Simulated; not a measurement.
# Ga3NIn, PBE: a self-consistent calculation at fixed positions

Program: an electronic-structure code (development build), plane waves with its own PAW datasets. The cell is a known structure type with other elements put in, at an estimated volume. It was generated, and needn't be a real material.

## Input

Lengths are in Å, energies in eV and positions fractional. Keys for the starting density, mixing and convergence are left out.

```yaml
crystal:
  lattice:
    - [4.472665, 0.0, 0.0]
    - [0.0, 4.472665, 0.0]
    - [0.0, 0.0, 4.472665]
  atoms:
    - { symbol: Ga, position: [0.5, 0.5, 0.0] }
    - { symbol: Ga, position: [0.0, 0.5, 0.5] }
    - { symbol: Ga, position: [0.5, 0.0, 0.5] }
    - { symbol: "N", position: [0.5, 0.5, 0.5] }
    - { symbol: In, position: [0.0, 0.0, 0.0] }
kpoints:
  mp_grid: { grid: [4, 4, 4], shift: [0.5, 0.5, 0.5] }
magnetization:
  spin_polarized: false
scf:
  occupations: { method: gaussian, width: 0.0574 }
  lower_state_search: "off"
hamiltonian:
  pseudopotentials: { kind: paw }
  xc: pbe
basis:
  ecutwfc: 420
```

## Result

- Free energy: -17328.9562 eV per cell, -3465.7912 eV per atom (its zero depends on the PAW datasets)
- Energy extrapolated to zero smearing: -17328.9559 eV per cell
- Valence electrons: 57
- k-points at the start of the run: 4
- Spin: not polarised

Electrons near each atom are the smooth valence density's integral over a sphere (radii in Å: Ga 1.40, N 1.02, In 1.40). The spheres may overlap, only waves up to 11 Å⁻¹ are summed, and the values aren't ionic charges.

| Atom | Electrons |
|---|---|
| Ga 1 | 11.92 |
| Ga 2 | 11.92 |
| Ga 3 | 11.92 |
| N 4 | 4.70 |
| In 5 | 11.52 |

Long-wave Fourier components of the smooth valence density, as its integral over the cell times exp(-iG·r), in electrons:

| h k l | d, Å | Re | Im |
|---|---|---|---|
| 0 0 1 | 4.473 | -5.04 | 0.00 |
| 0 1 0 | 4.473 | -5.04 | 0.00 |
| 1 0 0 | 4.473 | -5.04 | 0.00 |
| 0 1 1 | 3.163 | 2.09 | 0.00 |
| 0 1 -1 | 3.163 | 2.09 | 0.00 |
| 1 0 1 | 3.163 | 2.09 | 0.00 |
| 1 0 -1 | 3.163 | 2.09 | 0.00 |
| 1 1 0 | 3.163 | 2.09 | 0.00 |
| 1 -1 0 | 3.163 | 2.09 | 0.00 |
| 1 1 1 | 2.582 | 28.4 | 0.00 |
| 1 1 -1 | 2.582 | 28.4 | 0.00 |
| 1 -1 1 | 2.582 | 28.4 | 0.00 |
| 1 -1 -1 | 2.582 | 28.4 | 0.00 |
| 0 0 2 | 2.236 | 30.6 | 0.00 |

This state isn't known to be the ground state.
